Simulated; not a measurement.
# Ag4Hg2S4, PBE: a self-consistent calculation at fixed positions

Program: an electronic-structure code (development build), plane waves with its own PAW datasets. The cell matches entry 9009717 of the Crystallography Open Database, at 0.972 times its volume per atom.

## Input

Lengths are in Å, energies in eV and positions fractional. Keys for the starting density, mixing and convergence are left out.

```yaml
crystal:
  lattice:
    - [4.001694, 0.0, 0.0]
    - [0.0, 7.930277, 0.0]
    - [-1.919246, 0.0, 6.230879]
  atoms:
    - { symbol: Ag, position: [0.6297, 0.1511, 0.4081] }
    - { symbol: Ag, position: [0.3703, 0.6511, 0.0919] }
    - { symbol: Ag, position: [0.3703, 0.8489, 0.5919] }
    - { symbol: Ag, position: [0.6297, 0.3489, 0.9081] }
    - { symbol: Hg, position: [0.0, 0.0, 0.0] }
    - { symbol: Hg, position: [0.0, 0.5, 0.5] }
    - { symbol: S, position: [0.2014, 0.3705, 0.2338] }
    - { symbol: S, position: [0.7986, 0.8705, 0.2662] }
    - { symbol: S, position: [0.7986, 0.6295, 0.7662] }
    - { symbol: S, position: [0.2014, 0.1295, 0.7338] }
kpoints:
  mp_grid: { grid: [5, 3, 3], shift: [0.5, 0.0, 0.0] }
magnetization:
  spin_polarized: false
scf:
  occupations: { method: fermi_dirac }
  lower_state_search: "off"
hamiltonian:
  pseudopotentials: { kind: paw }
  xc: pbe
basis:
  ecutwfc: 420
```

## Result

- Free energy: -61597.8071 eV per cell, -6159.7807 eV per atom (its zero depends on the PAW datasets)
- Energy extrapolated to zero smearing: -61597.8064 eV per cell
- Valence electrons: 140
- k-points at the start of the run: 16
- Spin: not polarised

Electrons near each atom are the smooth valence density's integral over a sphere (radii in Å: Ag 1.40, Hg 1.40, S 1.32). The spheres may overlap, only waves up to 11 Å⁻¹ are summed, and the values aren't ionic charges.

| Atom | Electrons |
|---|---|
| Ag 1 | 18.03 |
| Ag 2 | 18.03 |
| Ag 3 | 18.03 |
| Ag 4 | 18.03 |
| Hg 5 | 18.69 |
| Hg 6 | 18.69 |
| S 7 | 5.39 |
| S 8 | 5.39 |
| S 9 | 5.39 |
| S 10 | 5.39 |

Long-wave Fourier components of the smooth valence density, as its integral over the cell times exp(-iG·r), in electrons:

| h k l | d, Å | Re | Im |
|---|---|---|---|
| 0 1 1 | 4.899 | 0.29 | 0.00 |
| 0 1 -1 | 4.899 | 0.29 | 0.00 |
| 0 2 0 | 3.965 | 10.0 | 0.00 |
| 1 0 0 | 3.824 | -6.28 | 0.00 |
| 1 1 0 | 3.445 | 23.8 | 0.00 |
| 1 -1 0 | 3.445 | -23.8 | 0.00 |
| 1 1 -1 | 3.424 | 24.6 | 0.00 |
| 1 -1 -1 | 3.424 | 24.6 | 0.00 |
| 0 2 1 | 3.345 | -15.8 | 0.00 |
| 0 2 -1 | 3.345 | 15.8 | 0.00 |
| 0 0 2 | 3.115 | 35.7 | 0.00 |
| 0 1 2 | 2.900 | 35.3 | 0.00 |
| 0 1 -2 | 2.900 | -35.3 | 0.00 |
| 1 0 -2 | 2.863 | 41.9 | 0.00 |

This state isn't known to be the ground state.
